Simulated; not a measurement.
# Zn2Li2O8Cl, revPBE: a self-consistent calculation at fixed positions

Program: an electronic-structure code (development build), plane waves with its own PAW datasets. The cell is a known structure type with other elements put in, at an estimated volume. It was generated, and needn't be a real material.

## Input

Lengths are in Å, energies in eV and positions fractional. Keys for the starting density, mixing and convergence are left out.

```yaml
crystal:
  lattice:
    - [5.083768, 0.0, 0.0]
    - [-2.49403, 5.240611, 0.0]
    - [0.156274, 2.26483, 5.608648]
  atoms:
    - { symbol: Zn, position: [0.2643, 0.5337, 0.6649] }
    - { symbol: Zn, position: [0.7357, 0.4663, 0.3351] }
    - { symbol: Li, position: [0.027, 0.072, 0.254] }
    - { symbol: Li, position: [0.973, 0.928, 0.746] }
    - { symbol: O, position: [0.9678, 0.2421, 0.9231] }
    - { symbol: O, position: [0.0322, 0.7579, 0.0769] }
    - { symbol: O, position: [0.5136, 0.7499, 0.81] }
    - { symbol: O, position: [0.4864, 0.2501, 0.19] }
    - { symbol: O, position: [0.5482, 0.7218, 0.3299] }
    - { symbol: O, position: [0.4518, 0.2782, 0.6701] }
    - { symbol: O, position: [0.0437, 0.7276, 0.543] }
    - { symbol: O, position: [0.9563, 0.2724, 0.457] }
    - { symbol: Cl, position: [0.5, 0.0, 0.0] }
kpoints:
  mp_grid: { grid: [4, 4, 3], shift: [0.0, 0.0, 0.5] }
magnetization:
  spin_polarized: false
scf:
  occupations: { method: cold, width: 0.0144 }
  lower_state_search: "off"
hamiltonian:
  pseudopotentials: { kind: paw }
  xc: revpbe
basis:
  ecutwfc: 420
```

## Result

- Free energy: -12668.5199 eV per cell, -974.5015 eV per atom (its zero depends on the PAW datasets)
- Energy extrapolated to zero smearing: -12668.5199 eV per cell
- Valence electrons: 85
- k-points at the start of the run: 26
- Spin: not polarised

Electrons near each atom are the smooth valence density's integral over a sphere (radii in Å: Zn 1.40, Li 1.40, O 0.95, Cl 1.28). The spheres may overlap, only waves up to 11 Å⁻¹ are summed, and the values aren't ionic charges.

| Atom | Electrons |
|---|---|
| Zn 1 | 12.15 |
| Zn 2 | 12.15 |
| Li 3 | 3.11 |
| Li 4 | 3.11 |
| O 5 | 5.46 |
| O 6 | 5.46 |
| O 7 | 5.44 |
| O 8 | 5.44 |
| O 9 | 5.41 |
| O 10 | 5.41 |
| O 11 | 5.42 |
| O 12 | 5.42 |
| Cl 13 | 5.85 |

Long-wave Fourier components of the smooth valence density, as its integral over the cell times exp(-iG·r), in electrons:

| h k l | d, Å | Re | Im |
|---|---|---|---|
| 0 0 1 | 5.609 | -7.45 | 0.00 |
| 0 1 0 | 4.859 | -13.4 | 0.00 |
| 0 1 1 | 4.629 | 13.2 | 0.00 |
| 1 -1 0 | 4.505 | -2.98 | 0.00 |
| 1 0 0 | 4.502 | -2.07 | 0.00 |
| 1 0 1 | 3.902 | 13.6 | 0.00 |
| 1 -1 -1 | 3.806 | 15.8 | 0.00 |
| 1 -1 1 | 3.277 | -19.0 | 0.00 |
| 1 0 -1 | 3.218 | -17.9 | 0.00 |
| 0 1 -1 | 3.137 | 17.6 | 0.00 |
| 0 1 2 | 2.955 | 9.05 | 0.00 |
| 1 1 1 | 2.852 | -17.6 | 0.00 |
| 1 -2 -1 | 2.815 | -17.1 | 0.00 |
| 0 0 2 | 2.804 | -7.08 | 0.00 |

This state isn't known to be the ground state.
